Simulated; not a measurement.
# Se6Yb2Nd2, r2SCAN: a self-consistent calculation at fixed positions

Program: an electronic-structure code (development build), plane waves with its own PAW datasets. The cell matches entry 1532902 of the Crystallography Open Database, at 1.021 times its volume per atom.

## Input

Lengths are in Å, energies in eV and positions fractional. Keys for the starting density, mixing and convergence are left out.

```yaml
crystal:
  lattice:
    - [2.01449578, 6.56831848, 0.0]
    - [2.01449578, -6.56831848, 0.0]
    - [0.0, 0.0, -9.92673441]
  atoms:
    - { symbol: Se, position: [0.088, 0.912, 0.75] }
    - { symbol: Se, position: [0.912, 0.088, 0.25] }
    - { symbol: Yb, position: [0.0, 0.0, 0.0], spin: 1.0 }
    - { symbol: Yb, position: [0.0, 0.0, 0.5], spin: -1.0 }
    - { symbol: Se, position: [0.35551, 0.64449, 0.9366] }
    - { symbol: Se, position: [0.64449, 0.35551, 0.4366] }
    - { symbol: Se, position: [0.64449, 0.35551, 0.0634] }
    - { symbol: Se, position: [0.35551, 0.64449, 0.5634] }
    - { symbol: Nd, position: [0.74853, 0.25147, 0.75], spin: 3.0 }
    - { symbol: Nd, position: [0.25147, 0.74853, 0.25], spin: -3.0 }
kpoints:
  mp_grid: { grid: [5, 5, 2], shift: [0.0, 0.0, 0.0] }
magnetization:
  spin_polarized: true
scf:
  occupations: { method: fermi_dirac }
hamiltonian:
  pseudopotentials: { kind: paw }
  xc: r2scan
basis:
  ecutwfc: 500
```

## Result

- Free energy: -75191.4704 eV per cell, -7519.1470 eV per atom (its zero depends on the PAW datasets)
- Energy extrapolated to zero smearing: -75191.3744 eV per cell
- Valence electrons: 172
- k-points at the start of the run: 26 (the crystal's symmetry wasn't imposed)
- Spin: collinear
- Total spin moment of the cell: about 0.0 μB

Electrons near each atom are the smooth valence density's integral over a sphere (radii in Å: Se 1.40, Yb 1.40, Nd 1.40). The spheres may overlap, only waves up to 11 Å⁻¹ are summed, and the values aren't ionic charges. The spin moments are the program's own, from other spheres that don't overlap.

| Atom | Electrons | Spin moment, μB |
|---|---|---|
| Se 1 | 15.21 | -0.03 |
| Se 2 | 15.21 | 0.03 |
| Yb 3 | 21.96 | 0.61 |
| Yb 4 | 21.96 | -0.61 |
| Se 5 | 15.11 | 0.00 |
| Se 6 | 15.12 | 0.00 |
| Se 7 | 15.11 | 0.03 |
| Se 8 | 15.11 | -0.03 |
| Nd 9 | 11.36 | 3.06 |
| Nd 10 | 11.36 | -3.06 |

Long-wave Fourier components of the smooth valence density, as its integral over the cell times exp(-iG·r), in electrons:

| h k l | d, Å | Re | Im |
|---|---|---|---|
| 1 -1 0 | 6.568 | 19.3 | 0.00 |
| 1 -1 1 | 5.478 | 4.44 | 0.00 |
| 1 -1 -1 | 5.478 | -4.44 | 0.00 |
| 0 0 2 | 4.963 | 31.3 | 0.00 |
| 1 -1 2 | 3.960 | 34.5 | 0.00 |
| 1 -1 -2 | 3.960 | 34.5 | 0.00 |
| 0 1 0 | 3.852 | 27.2 | 0.00 |
| 1 0 0 | 3.852 | 27.2 | 0.00 |
| 0 1 1 | 3.591 | -11.9 | 0.00 |
| 0 1 -1 | 3.591 | 12.0 | 0.00 |
| 1 0 1 | 3.591 | 11.9 | 0.00 |
| 1 0 -1 | 3.591 | -11.9 | 0.00 |
| 2 -2 0 | 3.284 | -5.94 | 0.00 |
| 2 -2 1 | 3.118 | 25.7 | 0.00 |

This state isn't known to be the ground state. An open f shell has many self-consistent states, and a run often ends in a higher one.
